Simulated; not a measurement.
# SrZrO3, a composed functional: a self-consistent calculation at fixed positions

Program: an electronic-structure code (development build), plane waves with its own PAW datasets. The cell is disordered. It was generated, and needn't be a real material.

## Input

Lengths are in Å, energies in eV and positions fractional. Keys for the starting density, mixing and convergence are left out.

```yaml
crystal:
  lattice:
    - [4.375309, -0.027229, -0.82902]
    - [-0.188344, 4.191288, -0.291502]
    - [-0.267168, 0.747966, 3.873698]
  atoms:
    - { symbol: Sr, position: [0.92139, 0.876514, 0.371125] }
    - { symbol: Zr, position: [0.578241, 0.326172, 0.716236] }
    - { symbol: O, position: [0.070412, 0.469687, 0.030444] }
    - { symbol: O, position: [0.382469, 0.68572, 0.219912] }
    - { symbol: O, position: [0.228839, 0.001848, 0.942925] }
kpoints:
  mp_grid: { grid: [4, 4, 5], shift: [0.0, 0.0, 0.0] }
magnetization:
  spin_polarized: false
scf:
  occupations: { method: fermi_dirac }
  lower_state_search: "off"
hamiltonian:
  pseudopotentials: { kind: paw }
  xc: { exchange: b88, correlation: none }
basis:
  ecutwfc: 420
```

## Result

- Free energy: -9325.5065 eV per cell, -1865.1013 eV per atom (its zero depends on the PAW datasets)
- Energy extrapolated to zero smearing: -9325.4322 eV per cell
- Valence electrons: 40
- k-points at the start of the run: 42
- Spin: not polarised

Electrons near each atom are the smooth valence density's integral over a sphere (radii in Å: Sr 1.40, Zr 1.40, O 0.95). The spheres may overlap, only waves up to 11 Å⁻¹ are summed, and the values aren't ionic charges.

| Atom | Electrons |
|---|---|
| Sr 1 | 8.30 |
| Zr 2 | 9.97 |
| O 3 | 5.56 |
| O 4 | 5.61 |
| O 5 | 5.59 |

Long-wave Fourier components of the smooth valence density, as the integral over the cell of the density times exp(-iG·r), in electrons:

| h k l | d, Å | Re | Im |
|---|---|---|---|
| 1 0 0 | 4.312 | 0.23 | -3.91 |
| 0 1 0 | 4.173 | -1.00 | 1.10 |
| 0 0 1 | 3.802 | 4.90 | -1.12 |
| 1 0 -1 | 3.283 | 5.23 | -3.09 |
| 1 -1 0 | 3.009 | 0.12 | -4.85 |
| 0 1 1 | 2.992 | 9.04 | -2.34 |
| 1 1 0 | 2.989 | 6.40 | 2.52 |
| 1 -1 -1 | 2.726 | -15.7 | 1.91 |
| 0 1 -1 | 2.659 | -11.8 | -0.75 |
| 1 0 1 | 2.555 | -0.19 | -11.6 |
| 1 1 -1 | 2.456 | -4.06 | -6.22 |
| 1 1 1 | 2.256 | -4.03 | -4.89 |
| 2 0 0 | 2.156 | 3.07 | -1.00 |
| 2 0 -1 | 2.113 | -9.62 | -2.55 |

This state isn't known to be the ground state.
